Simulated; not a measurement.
# Pd2Te2I2, CAM-B3LYP: a self-consistent calculation at fixed positions

Program: an electronic-structure code (development build), plane waves with its own PAW datasets. The cell is a known structure type with other elements put in, then strained and with its atoms displaced. It was generated, and needn't be a real material.

## Input

Lengths are in Å, energies in eV and positions fractional. Keys for the starting density, mixing and convergence are left out.

```yaml
crystal:
  lattice:
    - [7.117533, -0.001587, 0.044627]
    - [0.406593, 5.745433, 3.711151]
    - [-1.08435, -1.034888, 3.787981]
  atoms:
    - { symbol: Pd, position: [0.764061, 0.508108, 0.626622] }
    - { symbol: Pd, position: [0.23416, 0.47818, 0.417228] }
    - { symbol: Te, position: [0.080192, 0.248302, 0.94982] }
    - { symbol: Te, position: [0.921745, 0.729682, 0.096092] }
    - { symbol: I, position: [0.658321, 0.196291, 0.22687] }
    - { symbol: I, position: [0.381441, 0.810543, 0.776563] }
kpoints:
  mp_grid: { grid: [2, 2, 3], shift: [0, 0, 0] }
magnetization:
  spin_polarized: false
scf:
  occupations: { method: fermi_dirac, width: 0.0209 }
hamiltonian:
  pseudopotentials: { kind: paw }
  xc: cam_b3lyp
basis:
  ecutwfc: 420
```

## Result

The hybrid ran on the mesh above. Its free energy and density were then corrected to a 3×3×5 mesh, by adding the change that a BLYP run showed between the two meshes.

- Free energy: -43055.8842 eV per cell, -7175.9807 eV per atom (its zero depends on the PAW datasets)
- Valence electrons: 102
- k-points at the start of the run: 8
- Spin: not polarised

Electrons near each atom are the smooth valence density's integral over a sphere (radii in Å: Pd 1.40, Te 1.40, I 1.40). The spheres may overlap, only waves up to 11 Å⁻¹ are summed, and the values aren't ionic charges.

| Atom | Electrons |
|---|---|
| Pd 1 | 17.15 |
| Pd 2 | 17.14 |
| Te 3 | 13.92 |
| Te 4 | 13.96 |
| I 5 | 15.04 |
| I 6 | 15.05 |

Long-wave Fourier components of the smooth valence density, as its integral over the cell times exp(-iG·r), in electrons:

| h k l | d, Å | Re | Im |
|---|---|---|---|
| 1 0 0 | 6.800 | 8.44 | 2.28 |
| 0 1 0 | 6.519 | -23.4 | -1.69 |
| 1 1 0 | 5.087 | -5.84 | -3.14 |
| 1 -1 0 | 4.399 | -14.4 | 1.78 |
| 0 1 1 | 3.781 | 7.28 | -1.80 |
| 1 0 -1 | 3.778 | 6.41 | 6.17 |
| 0 0 1 | 3.750 | 2.22 | 0.02 |
| 1 -1 -1 | 3.642 | 5.14 | -0.86 |
| 2 0 0 | 3.400 | -17.5 | 0.57 |
| 0 2 0 | 3.260 | -11.6 | 0.10 |
| 2 1 0 | 3.211 | -13.9 | 5.96 |
| 1 2 0 | 3.120 | 11.7 | -4.90 |
| 1 1 1 | 3.047 | 35.0 | -4.42 |
| 1 1 -1 | 2.991 | -41.4 | -3.02 |

This state isn't known to be the ground state.
